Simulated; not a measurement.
# K2O6MnW, a composed functional: a self-consistent calculation at fixed positions

Program: an electronic-structure code (development build), plane waves with its own PAW datasets. The cell is a known structure type with other elements put in, then strained and with its atoms displaced. It was generated, and needn't be a real material.

## Input

Lengths are in Å, energies in eV and positions fractional. Keys for the starting density, mixing and convergence are left out.

```yaml
crystal:
  lattice:
    - [-0.188682, 4.382637, 3.917957]
    - [3.785937, 0.031512, 3.697763]
    - [3.915894, 4.292401, -0.098445]
  atoms:
    - { symbol: K, position: [0.251787, 0.252119, 0.248727] }
    - { symbol: K, position: [0.740831, 0.746698, 0.752547] }
    - { symbol: O, position: [0.743972, 0.234159, 0.267776] }
    - { symbol: O, position: [0.254216, 0.744287, 0.249749] }
    - { symbol: O, position: [0.246479, 0.752338, 0.75064] }
    - { symbol: O, position: [0.754049, 0.245967, 0.753973] }
    - { symbol: O, position: [0.247806, 0.253456, 0.743609] }
    - { symbol: O, position: [0.744525, 0.750954, 0.252551] }
    - { symbol: Mn, position: [0.000274, 0.002161, 0.002827] }
    - { symbol: W, position: [0.504521, 0.495497, 0.502566] }
kpoints:
  mp_grid: { grid: [4, 4, 4], shift: [0.5, 0.5, 0.0] }
magnetization:
  spin_polarized: false
scf:
  occupations: { method: gaussian, width: 0.0289 }
  lower_state_search: "off"
hamiltonian:
  pseudopotentials: { kind: paw }
  xc: { exchange: r2scan, correlation: pbesol }
basis:
  ecutwfc: 500
```

## Result

- Free energy: -20830.7121 eV per cell, -2083.0712 eV per atom (its zero depends on the PAW datasets)
- Energy extrapolated to zero smearing: -20830.7081 eV per cell
- Valence electrons: 83
- k-points at the start of the run: 32
- Spin: not polarised

Electrons near each atom are the smooth valence density's integral over a sphere (radii in Å: K 1.40, O 0.95, Mn 1.40, W 1.40). The spheres may overlap, only waves up to 11 Å⁻¹ are summed, and the values aren't ionic charges.

| Atom | Electrons |
|---|---|
| K 1 | 7.91 |
| K 2 | 7.91 |
| O 3 | 5.70 |
| O 4 | 5.59 |
| O 5 | 5.68 |
| O 6 | 5.60 |
| O 7 | 5.73 |
| O 8 | 5.73 |
| Mn 9 | 14.79 |
| W 10 | 12.71 |

Long-wave Fourier components of the smooth valence density, as its integral over the cell times exp(-iG·r), in electrons:

| h k l | d, Å | Re | Im |
|---|---|---|---|
| 1 0 0 | 4.850 | 1.58 | 0.24 |
| 0 0 1 | 4.715 | 1.72 | -0.03 |
| 1 1 1 | 4.535 | 3.30 | -0.22 |
| 0 1 0 | 4.489 | 2.62 | -0.40 |
| 1 0 1 | 4.320 | 18.9 | -0.42 |
| 0 1 1 | 3.935 | 18.4 | 0.09 |
| 1 1 0 | 3.846 | 18.3 | 0.16 |
| 1 -1 0 | 2.927 | 17.8 | 0.86 |
| 2 1 1 | 2.915 | 17.7 | 0.07 |
| 1 1 2 | 2.891 | 17.6 | 0.31 |
| 1 0 -1 | 2.870 | 17.6 | -0.67 |
| 0 1 -1 | 2.832 | 17.2 | 1.11 |
| 1 2 1 | 2.645 | 16.1 | -0.47 |
| 2 0 1 | 2.606 | 4.06 | 0.28 |

This state isn't known to be the ground state.
